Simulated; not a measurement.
# Ba2S6Ta2, a composed functional: a self-consistent calculation at fixed positions

Program: an electronic-structure code (development build), plane waves with its own PAW datasets. The cell matches entry 4343774 of the Crystallography Open Database, at 1.003 times its volume per atom.

## Input

Lengths are in Å, energies in eV and positions fractional. Keys for the starting density, mixing and convergence are left out.

```yaml
crystal:
  lattice:
    - [6.853145, 0.0, 0.0]
    - [-3.426573, 5.934998, 0.0]
    - [0.0, 0.0, 5.749995]
  atoms:
    - { symbol: Ba, position: [0.3333, 0.6667, 0.75] }
    - { symbol: Ba, position: [0.6666, 0.3333, 0.25] }
    - { symbol: S, position: [0.1686, 0.3372, 0.25] }
    - { symbol: S, position: [0.8314, 0.1686, 0.75] }
    - { symbol: S, position: [0.6628, 0.8314, 0.25] }
    - { symbol: S, position: [0.8314, 0.6628, 0.75] }
    - { symbol: S, position: [0.1686, 0.8314, 0.25] }
    - { symbol: S, position: [0.3372, 0.1686, 0.75] }
    - { symbol: Ta, position: [0.0, 0.0, 0.0] }
    - { symbol: Ta, position: [0.0, 0.0, 0.5] }
kpoints:
  mp_grid: { grid: [3, 3, 3], shift: [0.0, 0.0, 0.0] }
magnetization:
  spin_polarized: false
scf:
  occupations: { method: fermi_dirac }
  lower_state_search: "off"
hamiltonian:
  pseudopotentials: { kind: paw }
  xc: { exchange: r2scan, correlation: pbe }
basis:
  ecutwfc: 500
```

## Result

- Free energy: -37265.7906 eV per cell, -3726.5791 eV per atom (its zero depends on the PAW datasets)
- Energy extrapolated to zero smearing: -37265.7681 eV per cell
- Valence electrons: 82
- k-points at the start of the run: 8
- Spin: not polarised

Electrons near each atom are the smooth valence density's integral over a sphere (radii in Å: Ba 1.40, S 1.32, Ta 1.40). The spheres may overlap, only waves up to 11 Å⁻¹ are summed, and the values aren't ionic charges.

| Atom | Electrons |
|---|---|
| Ba 1 | 7.29 |
| Ba 2 | 7.29 |
| S 3 | 5.52 |
| S 4 | 5.52 |
| S 5 | 5.52 |
| S 6 | 5.52 |
| S 7 | 5.52 |
| S 8 | 5.52 |
| Ta 9 | 11.31 |
| Ta 10 | 11.31 |

Long-wave Fourier components of the smooth valence density, as its integral over the cell times exp(-iG·r), in electrons:

| h k l | d, Å | Re | Im |
|---|---|---|---|
| 0 1 0 | 5.935 | 18.6 | 0.00 |
| 1 -1 0 | 5.935 | 18.5 | 0.00 |
| 1 0 0 | 5.935 | 18.5 | 0.00 |
| 0 1 1 | 4.130 | -2.06 | 0.00 |
| 0 1 -1 | 4.130 | 2.06 | 0.00 |
| 1 0 1 | 4.130 | 2.06 | 0.00 |
| 1 0 -1 | 4.130 | -2.06 | 0.00 |
| 1 -1 1 | 4.130 | -2.06 | 0.00 |
| 1 -1 -1 | 4.130 | 2.06 | 0.00 |
| 1 -2 0 | 3.427 | 16.8 | 0.00 |
| 1 1 0 | 3.427 | 16.8 | 0.00 |
| 2 -1 0 | 3.427 | 16.8 | 0.01 |
| 0 2 0 | 2.967 | 1.73 | 0.00 |
| 2 -2 0 | 2.967 | 1.73 | 0.00 |

This state isn't known to be the ground state.
